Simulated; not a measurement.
# CoAg2, r2SCAN with spin-orbit coupling: a self-consistent calculation at fixed positions

Program: an electronic-structure code (development build), plane waves with its own PAW datasets. The cell is a known structure type with other elements put in, at an estimated volume. It was generated, and needn't be a real material.

## Input

Lengths are in Å, energies in eV and positions fractional. Keys for the starting density, mixing and convergence are left out.

```yaml
crystal:
  lattice:
    - [0.0, 3.383514, 0.0]
    - [3.383514, 0.0, 0.0]
    - [1.691757, 1.691757, -4.234024]
  atoms:
    - { symbol: Co, position: [0.0, 0.0, 0.0] }
    - { symbol: Ag, position: [0.326, 0.326, 0.348] }
    - { symbol: Ag, position: [0.674, 0.674, 0.652] }
kpoints:
  mp_grid: { grid: [6, 6, 4], shift: [0.5, 0.5, 0.5] }
magnetization:
  noncollinear: true
  spin_orbit: true
scf:
  occupations: { method: fermi_dirac }
hamiltonian:
  pseudopotentials: { kind: paw_fr }
  xc: r2scan
basis:
  ecutwfc: 500
```

## Result

- Free energy: -20320.3834 eV per cell, -6773.4611 eV per atom (its zero depends on the PAW datasets)
- Energy extrapolated to zero smearing: -20320.2844 eV per cell
- Valence electrons: 55
- k-points at the start of the run: 42
- Spin: spinor wavefunctions, with every site's spin moment under 0.01 μB

Electrons near each atom are the smooth valence density's integral over a sphere (radii in Å: Co 1.39, Ag 1.40). The spheres may overlap, only waves up to 11 Å⁻¹ are summed, and the values aren't ionic charges.

| Atom | Electrons |
|---|---|
| Co 1 | 16.23 |
| Ag 2 | 18.17 |
| Ag 3 | 18.17 |

Long-wave Fourier components of the smooth valence density, as its integral over the cell times exp(-iG·r), in electrons:

| h k l | d, Å | Re | Im |
|---|---|---|---|
| 0 0 1 | 4.234 | -3.20 | 0.00 |
| 0 1 0 | 3.142 | 0.89 | 0.00 |
| 0 1 1 | 3.142 | 0.89 | 0.00 |
| 1 0 0 | 3.142 | 0.89 | 0.00 |
| 1 0 1 | 3.142 | 0.89 | 0.00 |
| 1 1 1 | 2.393 | 31.7 | 0.00 |
| 1 -1 0 | 2.393 | 31.7 | 0.00 |
| 0 1 2 | 2.167 | 28.6 | 0.00 |
| 0 1 -1 | 2.167 | 28.6 | 0.00 |
| 1 0 2 | 2.167 | 28.6 | 0.00 |
| 1 0 -1 | 2.167 | 28.6 | 0.00 |
| 0 0 2 | 2.117 | 4.06 | 0.00 |
| 1 1 0 | 2.083 | -0.27 | 0.00 |
| 1 1 2 | 2.083 | -0.27 | 0.00 |

A later search on this cell and these settings reached a state 352 meV per atom lower, so the state above isn't the ground state.
